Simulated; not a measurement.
# RbBr, r2SCANh: a self-consistent calculation at fixed positions

Program: an electronic-structure code (development build), plane waves with its own PAW datasets. The cell is a known structure type with other elements put in, then strained and with its atoms displaced. It was generated, and needn't be a real material.

## Input

Lengths are in Å, energies in eV and positions fractional. Keys for the starting density, mixing and convergence are left out.

```yaml
crystal:
  lattice:
    - [0.037271, 3.223525, 3.201731]
    - [3.259402, -0.018202, 3.257204]
    - [3.265825, 3.285421, -0.024625]
  atoms:
    - { symbol: Rb, position: [0.990891, 0.996075, 0.011049] }
    - { symbol: Br, position: [0.506638, 0.48895, 0.521117] }
kpoints:
  mp_grid: { grid: [3, 3, 3], shift: [0, 0, 0] }
magnetization:
  spin_polarized: false
scf:
  occupations: { method: fermi_dirac }
hamiltonian:
  pseudopotentials: { kind: paw }
  xc: r2scanh
basis:
  ecutwfc: 500
```

## Result

The hybrid ran on the mesh above. Its free energy and density were then corrected to a 5×5×5 mesh, by adding the change that an r2SCAN run showed between the two meshes.

- Free energy: -6074.3639 eV per cell, -3037.1820 eV per atom (its zero depends on the PAW datasets)
- Valence electrons: 16
- k-points at the start of the run: 14
- Spin: not polarised

Electrons near each atom are the smooth valence density's integral over a sphere (radii in Å: Rb 1.40, Br 1.40). The spheres may overlap, only waves up to 11 Å⁻¹ are summed, and the values aren't ionic charges.

| Atom | Electrons |
|---|---|
| Rb 1 | 7.50 |
| Br 2 | 6.17 |

Long-wave Fourier components of the smooth valence density, as its integral over the cell times exp(-iG·r), in electrons:

| h k l | d, Å | Re | Im |
|---|---|---|---|
| 0 0 1 | 3.788 | 1.23 | 0.18 |
| 0 1 0 | 3.778 | 1.21 | -0.15 |
| 1 1 1 | 3.750 | 1.23 | 0.49 |
| 1 0 0 | 3.693 | 1.22 | 0.47 |
| 1 0 1 | 3.263 | 7.98 | -0.65 |
| 0 1 1 | 3.244 | 7.96 | -0.42 |
| 1 1 0 | 3.241 | 7.94 | 0.47 |
| 0 1 -1 | 2.328 | 4.16 | 0.55 |
| 1 1 2 | 2.316 | 4.10 | -0.50 |
| 1 2 1 | 2.304 | 4.08 | 0.05 |
| 1 -1 0 | 2.285 | 3.98 | -0.07 |
| 1 0 -1 | 2.281 | 3.95 | 0.45 |
| 2 1 1 | 2.271 | 3.91 | -0.02 |
| 1 0 2 | 1.984 | 1.15 | 0.06 |

This state isn't known to be the ground state.
